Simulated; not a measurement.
# CuO2Ca2Br2, a composed functional: a self-consistent calculation at fixed positions

Program: an electronic-structure code (development build), plane waves with its own PAW datasets. The cell is disordered. It was generated, and needn't be a real material.

## Input

Lengths are in Å, energies in eV and positions fractional. Keys for the starting density, mixing and convergence are left out.

```yaml
crystal:
  lattice:
    - [5.316127, -0.641386, -0.305983]
    - [0.202494, 6.259558, 0.112856]
    - [-0.374678, -0.084457, 4.421136]
  atoms:
    - { symbol: Cu, position: [0.985081, 0.340851, 0.835184] }
    - { symbol: O, position: [0.793907, 0.035595, 0.213818] }
    - { symbol: O, position: [0.88954, 0.746001, 0.241799] }
    - { symbol: Ca, position: [0.301615, 0.964252, 0.978381] }
    - { symbol: Ca, position: [0.340422, 0.581631, 0.458572] }
    - { symbol: Br, position: [0.777629, 0.860381, 0.754285] }
    - { symbol: Br, position: [0.555491, 0.18355, 0.521838] }
kpoints:
  mp_grid: { grid: [4, 3, 4], shift: [0.0, 0.0, 0.5] }
magnetization:
  spin_polarized: false
scf:
  occupations: { method: cold, width: 0.068 }
  lower_state_search: "off"
hamiltonian:
  pseudopotentials: { kind: paw }
  xc: { exchange: r2scan, correlation: pbe }
basis:
  ecutwfc: 500
```

## Result

- Free energy: -16990.1831 eV per cell, -2427.1690 eV per atom (its zero depends on the PAW datasets)
- Energy extrapolated to zero smearing: -16990.1852 eV per cell
- Valence electrons: 65
- k-points at the start of the run: 24
- Spin: not polarised

Electrons near each atom are the smooth valence density's integral over a sphere (radii in Å: Cu 1.40, O 0.95, Ca 1.40, Br 1.40). The spheres may overlap, only waves up to 11 Å⁻¹ are summed, and the values aren't ionic charges.

| Atom | Electrons |
|---|---|
| Cu 1 | 18.13 |
| O 2 | 5.43 |
| O 3 | 5.41 |
| Ca 4 | 8.39 |
| Ca 5 | 8.33 |
| Br 6 | 6.23 |
| Br 7 | 6.31 |

Long-wave Fourier components of the smooth valence density, as its integral over the cell times exp(-iG·r), in electrons:

| h k l | d, Å | Re | Im |
|---|---|---|---|
| 0 1 0 | 6.239 | 2.46 | -5.53 |
| 1 0 0 | 5.290 | 12.4 | 3.42 |
| 0 0 1 | 4.395 | 5.71 | 8.34 |
| 1 -1 0 | 4.227 | -8.93 | 14.0 |
| 1 1 0 | 3.867 | -6.35 | -2.06 |
| 1 0 -1 | 3.638 | 11.3 | -9.22 |
| 0 1 -1 | 3.620 | -6.58 | 2.13 |
| 0 1 1 | 3.566 | 20.0 | -11.8 |
| 1 -1 -1 | 3.211 | 2.78 | 7.67 |
| 1 0 1 | 3.171 | 14.5 | 8.73 |
| 0 2 0 | 3.119 | -1.05 | 9.47 |
| 1 1 -1 | 3.079 | -25.6 | -8.23 |
| 1 -1 1 | 2.905 | -13.8 | -10.1 |
| 1 -2 0 | 2.799 | -7.01 | -23.3 |

This state isn't known to be the ground state.
